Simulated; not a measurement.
# LiTeEr, HSE06: a self-consistent calculation at fixed positions

Program: an electronic-structure code (development build), plane waves with its own PAW datasets. The cell is a known structure type with other elements put in, at an estimated volume. It was generated, and needn't be a real material.

## Input

Lengths are in Å, energies in eV and positions fractional. Keys for the starting density, mixing and convergence are left out.

```yaml
crystal:
  lattice:
    - [0.0, 5.47024139, 0.0]
    - [5.47024139, 0.0, 0.0]
    - [2.73512069, 2.73512069, -5.75779113]
  atoms:
    - { symbol: Li, position: [0.0, 0.0, 0.0], spin: 0.0 }
    - { symbol: Te, position: [0.25, 0.75, 0.5], spin: 0.0 }
    - { symbol: Er, position: [0.5, 0.5, 0.0], spin: 3.0 }
kpoints:
  mp_grid: { grid: [2, 2, 2], shift: [0, 0, 0] }
magnetization:
  spin_polarized: true
scf:
  occupations: { method: fermi_dirac }
hamiltonian:
  pseudopotentials: { kind: paw }
  xc: hse06
basis:
  ecutwfc: 420
```

## Result

The hybrid ran on the mesh above. Its free energy and density were then corrected to a 4×4×3 mesh, by adding the change that a PBE run showed between the two meshes.

- Free energy: -19275.8326 eV per cell, -6425.2775 eV per atom (its zero depends on the PAW datasets)
- Valence electrons: 41
- Spin: collinear
- Total spin moment of the cell: about 2.2 μB

Electrons near each atom are the smooth valence density's integral over a sphere (radii in Å: Li 1.40, Te 1.40, Er 1.40). The spheres may overlap, only waves up to 11 Å⁻¹ are summed, and the values aren't ionic charges. The spin moments are the program's own, from other spheres that don't overlap.

| Atom | Electrons | Spin moment, μB |
|---|---|---|
| Li 1 | 2.18 | 0.06 |
| Te 2 | 13.96 | -0.03 |
| Er 3 | 19.86 | 2.06 |

Long-wave Fourier components of the smooth valence density, as its integral over the cell times exp(-iG·r), in electrons:

| h k l | d, Å | Re | Im |
|---|---|---|---|
| 0 0 1 | 5.758 | 7.43 | 0.00 |
| 0 1 0 | 4.941 | -16.0 | 13.0 |
| 0 1 1 | 4.941 | -16.0 | -13.0 |
| 1 0 0 | 4.941 | -16.0 | -13.0 |
| 1 0 1 | 4.941 | -16.0 | 13.0 |
| 1 -1 0 | 3.868 | 7.23 | 0.00 |
| 1 1 1 | 3.868 | 7.22 | 0.00 |
| 1 -1 1 | 3.211 | 26.9 | 0.00 |
| 1 -1 -1 | 3.211 | 26.9 | 0.00 |
| 1 1 0 | 3.211 | 26.9 | 0.00 |
| 1 1 2 | 3.211 | 26.9 | 0.00 |
| 0 1 2 | 3.142 | -13.4 | 9.58 |
| 1 0 2 | 3.142 | -13.4 | -9.58 |
| 0 1 -1 | 3.142 | -13.4 | -9.58 |

This state isn't known to be the ground state. A hybrid can settle in a wrong state on a partly filled d or f shell, so these values are doubtful.
